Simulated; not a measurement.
# NiF2C2S2, PBE +U: a self-consistent calculation at fixed positions

Program: an electronic-structure code (development build), plane waves with its own PAW datasets. The cell is a known structure type with other elements put in, then strained and with its atoms displaced. It was generated, and needn't be a real material.

## Input

Lengths are in Å, energies in eV and positions fractional. Keys for the starting density, mixing and convergence are left out.

```yaml
crystal:
  lattice:
    - [-0.015914, 3.581397, 0.019326]
    - [5.261516, -1.813801, -0.01388]
    - [1.858768, -0.039539, -5.856829]
  atoms:
    - { symbol: Ni, position: [0.013203, 0.993128, 0.992665] }
    - { symbol: F, position: [0.838444, 0.730172, 0.821278] }
    - { symbol: F, position: [0.139093, 0.265468, 0.163041] }
    - { symbol: C, position: [0.772174, 0.533734, 0.775497] }
    - { symbol: C, position: [0.237276, 0.493627, 0.211437] }
    - { symbol: S, position: [0.61911, 0.248599, 0.754544] }
    - { symbol: S, position: [0.382915, 0.7524, 0.260514] }
kpoints:
  mp_grid: { grid: [5, 4, 3], shift: [0.5, 0.0, 0.0] }
magnetization:
  spin_polarized: true
scf:
  occupations: { method: fermi_dirac }
hamiltonian:
  pseudopotentials: { kind: paw }
  xc: pbe
  hubbard:
    projectors: all-electron-ortho-atomic
    sites: [{ species: Ni, l: d, u_eff: 2.97 }]
basis:
  ecutwfc: 420
```

## Result

- Free energy: -9749.1010 eV per cell, -1392.7287 eV per atom (its zero depends on the PAW datasets)
- Energy extrapolated to zero smearing: -9749.0388 eV per cell
- Valence electrons: 52
- k-points at the start of the run: 31
- Spin: collinear
- Total spin moment of the cell: about 0.3 μB

Electrons near each atom are the smooth valence density's integral over a sphere (radii in Å: Ni 1.38, F 0.96, C 1.06, S 1.32). The spheres may overlap, only waves up to 11 Å⁻¹ are summed, and the values aren't ionic charges. The spin moments are the program's own, from other spheres that don't overlap.

| Atom | Electrons | Spin moment, μB |
|---|---|---|
| Ni 1 | 17.76 | 0.44 |
| F 2 | 7.09 | -0.01 |
| F 3 | 6.86 | 0.00 |
| C 4 | 5.54 | -0.03 |
| C 5 | 4.76 | -0.01 |
| S 6 | 5.88 | 0.00 |
| S 7 | 5.99 | 0.00 |

Eigenvalues of the Hubbard occupation matrices (spin up; spin down):

- Ni 1 3d: 0.88 0.94 0.96 0.97 0.97; 0.58 0.81 0.95 0.97 0.97

Long-wave Fourier components of the smooth valence density, as its integral over the cell times exp(-iG·r), in electrons:

| h k l | d, Å | Re | Im |
|---|---|---|---|
| 0 0 1 | 5.855 | 23.8 | 1.08 |
| 0 1 0 | 5.006 | 8.42 | 1.14 |
| 0 1 1 | 4.546 | 10.9 | 0.34 |
| 1 -1 0 | 3.377 | 18.4 | -1.31 |
| 1 0 0 | 3.366 | 17.0 | -0.76 |
| 0 1 -1 | 3.338 | 17.0 | -0.60 |
| 1 -1 -1 | 3.079 | 2.74 | -2.59 |
| 1 0 1 | 3.042 | 1.35 | -0.96 |
| 0 1 2 | 2.946 | 9.26 | 0.98 |
| 0 0 2 | 2.928 | -1.06 | 0.76 |
| 1 0 -1 | 2.809 | 30.4 | -1.69 |
| 1 -1 1 | 2.793 | 30.0 | 0.19 |
| 0 2 1 | 2.605 | 11.4 | 1.30 |
| 0 2 0 | 2.503 | 3.06 | 0.19 |

This state isn't known to be the ground state.
